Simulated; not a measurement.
# Ni3Cu2Ce, PBE: a self-consistent calculation at fixed positions

Program: an electronic-structure code (development build), plane waves with its own PAW datasets. The cell is disordered. It was generated, and needn't be a real material.

## Input

Lengths are in Å, energies in eV and positions fractional. Keys for the starting density, mixing and convergence are left out.

```yaml
crystal:
  lattice:
    - [4.578256, 0.663554, 1.114723]
    - [0.191803, 4.75839, -0.471875]
    - [0.569637, 0.517481, 4.412874]
  atoms:
    - { symbol: Ni, position: [0.165667, 0.217226, 0.760393] }
    - { symbol: Ni, position: [0.858755, 0.577606, 0.138323] }
    - { symbol: Ni, position: [0.317738, 0.174115, 0.200216] }
    - { symbol: Cu, position: [0.68445, 0.187735, 0.431557] }
    - { symbol: Cu, position: [0.038014, 0.817673, 0.519516] }
    - { symbol: Ce, position: [0.44957, 0.67981, 0.832116] }
kpoints:
  mp_grid: { grid: [4, 4, 4], shift: [0.5, 0.5, 0.5] }
magnetization:
  spin_polarized: false
scf:
  occupations: { method: fermi_dirac }
  lower_state_search: "off"
hamiltonian:
  pseudopotentials: { kind: paw }
  xc: pbe
basis:
  ecutwfc: 420
```

## Result

- Free energy: -37344.1043 eV per cell, -6224.0174 eV per atom (its zero depends on the PAW datasets)
- Energy extrapolated to zero smearing: -37343.9887 eV per cell
- Valence electrons: 104
- k-points at the start of the run: 32
- Spin: not polarised

Electrons near each atom are the smooth valence density's integral over a sphere (radii in Å: Ni 1.38, Cu 1.40, Ce 1.40). The spheres may overlap, only waves up to 11 Å⁻¹ are summed, and the values aren't ionic charges.

| Atom | Electrons |
|---|---|
| Ni 1 | 17.83 |
| Ni 2 | 17.66 |
| Ni 3 | 17.69 |
| Cu 4 | 18.72 |
| Cu 5 | 18.71 |
| Ce 6 | 9.48 |

Long-wave Fourier components of the smooth valence density, as its integral over the cell times exp(-iG·r), in electrons:

| h k l | d, Å | Re | Im |
|---|---|---|---|
| 0 1 0 | 4.725 | 6.56 | -15.4 |
| 1 0 0 | 4.367 | 13.8 | -6.65 |
| 0 0 1 | 4.160 | -11.9 | -9.76 |
| 1 0 1 | 3.795 | 9.25 | -2.57 |
| 1 1 0 | 3.492 | -14.5 | 3.05 |
| 0 1 -1 | 3.182 | -13.6 | -1.90 |
| 1 1 1 | 3.119 | -19.4 | -14.9 |
| 0 1 1 | 3.066 | -22.1 | 3.44 |
| 1 -1 0 | 2.983 | 7.35 | -29.8 |
| 1 -1 1 | 2.821 | -13.7 | 18.1 |
| 1 0 -1 | 2.574 | -19.5 | -12.7 |
| 1 1 -1 | 2.378 | -34.4 | -32.8 |
| 0 2 0 | 2.363 | -30.2 | -25.7 |
| 2 0 1 | 2.319 | 16.1 | 34.5 |

This state isn't known to be the ground state.
